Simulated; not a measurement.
# Ru4Te8Se, r2SCAN: a self-consistent calculation at fixed positions

Program: an electronic-structure code (development build), plane waves with its own PAW datasets. The cell is a crystal's, with a point defect. It was generated, and needn't be a real material.

## Input

Lengths are in Å, energies in eV and positions fractional. Keys for the starting density, mixing and convergence are left out.

```yaml
crystal:
  lattice:
    - [5.279549, 0.017879, -0.03082]
    - [0.021639, 6.323632, 0.07663]
    - [-0.046733, 0.096005, 8.060506]
  atoms:
    - { symbol: Ru, position: [0.010871, 0.043215, 0.014473] }
    - { symbol: Ru, position: [0.013173, 0.021211, 0.489212] }
    - { symbol: Ru, position: [0.492952, 0.488557, 0.239054] }
    - { symbol: Ru, position: [0.481629, 0.457216, 0.764271] }
    - { symbol: Te, position: [0.221853, 0.409768, 0.001111] }
    - { symbol: Te, position: [0.214429, 0.378183, 0.498262] }
    - { symbol: Te, position: [0.787155, 0.637405, 0.997184] }
    - { symbol: Te, position: [0.76378, 0.63235, 0.472099] }
    - { symbol: Te, position: [0.755299, 0.12012, 0.246435] }
    - { symbol: Te, position: [0.73322, 0.116351, 0.74163] }
    - { symbol: Te, position: [0.27419, 0.837389, 0.257334] }
    - { symbol: Te, position: [0.281631, 0.847222, 0.752248] }
    - { symbol: Se, position: [0.925351, 0.415872, 0.227118] }
kpoints:
  mp_grid: { grid: [4, 3, 3], shift: [0.5, 0.5, 0.0] }
magnetization:
  spin_polarized: false
scf:
  occupations: { method: fermi_dirac }
  lower_state_search: "off"
hamiltonian:
  pseudopotentials: { kind: paw }
  xc: r2scan
total_charge: -2
basis:
  ecutwfc: 500
```

## Result

- Free energy: -84957.7990 eV per cell, -6535.2153 eV per atom (its zero depends on the PAW datasets)
- Energy extrapolated to zero smearing: -84957.6856 eV per cell
- Valence electrons: 210
- k-points at the start of the run: 18
- Spin: not polarised

Electrons near each atom are the smooth valence density's integral over a sphere (radii in Å: Ru 1.40, Te 1.40, Se 1.40). The spheres may overlap, only waves up to 11 Å⁻¹ are summed, and the values aren't ionic charges.

| Atom | Electrons |
|---|---|
| Ru 1 | 15.57 |
| Ru 2 | 15.63 |
| Ru 3 | 15.98 |
| Ru 4 | 15.60 |
| Te 5 | 14.77 |
| Te 6 | 14.48 |
| Te 7 | 14.46 |
| Te 8 | 14.39 |
| Te 9 | 14.99 |
| Te 10 | 14.36 |
| Te 11 | 14.45 |
| Te 12 | 14.28 |
| Se 13 | 16.47 |

Long-wave Fourier components of the smooth valence density, as its integral over the cell times exp(-iG·r), in electrons:

| h k l | d, Å | Re | Im |
|---|---|---|---|
| 0 0 1 | 8.058 | 3.77 | -19.7 |
| 0 1 0 | 6.322 | -16.9 | -9.63 |
| 1 0 0 | 5.279 | 16.2 | 2.37 |
| 0 1 1 | 5.033 | -9.11 | 11.6 |
| 0 1 -1 | 4.917 | -2.86 | -13.2 |
| 1 0 -1 | 4.440 | -7.22 | 16.6 |
| 1 0 1 | 4.392 | 9.19 | -15.2 |
| 1 1 0 | 4.066 | 34.3 | -7.10 |
| 1 -1 0 | 4.038 | 22.6 | 11.7 |
| 0 0 2 | 4.029 | -12.8 | 0.51 |
| 1 -1 -1 | 3.646 | -4.27 | -6.55 |
| 1 1 1 | 3.640 | -14.2 | 4.52 |
| 1 1 -1 | 3.621 | 15.2 | -2.13 |
| 1 -1 1 | 3.576 | 0.40 | 9.25 |

This state isn't known to be the ground state.
